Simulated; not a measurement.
# Te4Se2La2, PBE: a self-consistent calculation at fixed positions

Program: an electronic-structure code (development build), plane waves with its own PAW datasets. The cell is strained, with displaced atoms. It was generated, and needn't be a real material.

## Input

Lengths are in Å, energies in eV and positions fractional. Keys for the starting density, mixing and convergence are left out.

```yaml
crystal:
  lattice:
    - [4.192735, 0.057294, 0.091231]
    - [1.926965, -12.854642, -0.073437]
    - [-0.091485, -0.040377, -4.313031]
  atoms:
    - { symbol: Te, position: [0.953776, 0.129745, 0.73891] }
    - { symbol: Te, position: [0.043485, 0.857599, 0.281895] }
    - { symbol: Te, position: [0.625336, 0.850728, 0.696786] }
    - { symbol: Te, position: [0.461866, 0.141084, 0.238685] }
    - { symbol: Se, position: [0.303792, 0.40987, 0.765287] }
    - { symbol: Se, position: [0.719356, 0.591214, 0.214036] }
    - { symbol: La, position: [0.177465, 0.649181, 0.770032] }
    - { symbol: La, position: [0.823423, 0.355134, 0.274627] }
kpoints:
  mp_grid: { grid: [4, 2, 4], shift: [0.0, 0.0, 0.0] }
magnetization:
  spin_polarized: false
scf:
  occupations: { method: fermi_dirac }
  lower_state_search: "off"
hamiltonian:
  pseudopotentials: { kind: paw }
  xc: pbe
basis:
  ecutwfc: 420
```

## Result

- Free energy: -51366.8967 eV per cell, -6420.8621 eV per atom (its zero depends on the PAW datasets)
- Energy extrapolated to zero smearing: -51366.8602 eV per cell
- Valence electrons: 118
- k-points at the start of the run: 20
- Spin: not polarised

Electrons near each atom are the smooth valence density's integral over a sphere (radii in Å: Te 1.40, Se 1.40, La 1.40). The spheres may overlap, only waves up to 11 Å⁻¹ are summed, and the values aren't ionic charges.

| Atom | Electrons |
|---|---|
| Te 1 | 14.07 |
| Te 2 | 14.19 |
| Te 3 | 14.20 |
| Te 4 | 14.09 |
| Se 5 | 15.11 |
| Se 6 | 15.13 |
| La 7 | 8.20 |
| La 8 | 8.15 |

Long-wave Fourier components of the smooth valence density, as the integral over the cell of the density times exp(-iG·r), in electrons:

| h k l | d, Å | Re | Im |
|---|---|---|---|
| 0 1 0 | 12.878 | 0.45 | 1.54 |
| 0 2 0 | 6.439 | -3.26 | -0.68 |
| 0 0 1 | 4.309 | -2.25 | -0.09 |
| 0 3 0 | 4.293 | -26.3 | -4.61 |
| 1 0 0 | 4.152 | 1.49 | 6.20 |
| 1 1 0 | 4.117 | -3.57 | 6.77 |
| 0 1 1 | 4.109 | -3.48 | -2.86 |
| 0 1 -1 | 4.065 | -10.8 | -2.49 |
| 1 -1 0 | 3.804 | 13.8 | -0.78 |
| 1 2 0 | 3.726 | 5.85 | 0.32 |
| 0 2 1 | 3.611 | -7.98 | -7.62 |
| 0 2 -1 | 3.552 | 14.2 | -8.92 |
| 1 -2 0 | 3.292 | -11.0 | -2.22 |
| 0 4 0 | 3.220 | -58.1 | -4.12 |

This state isn't known to be the ground state.
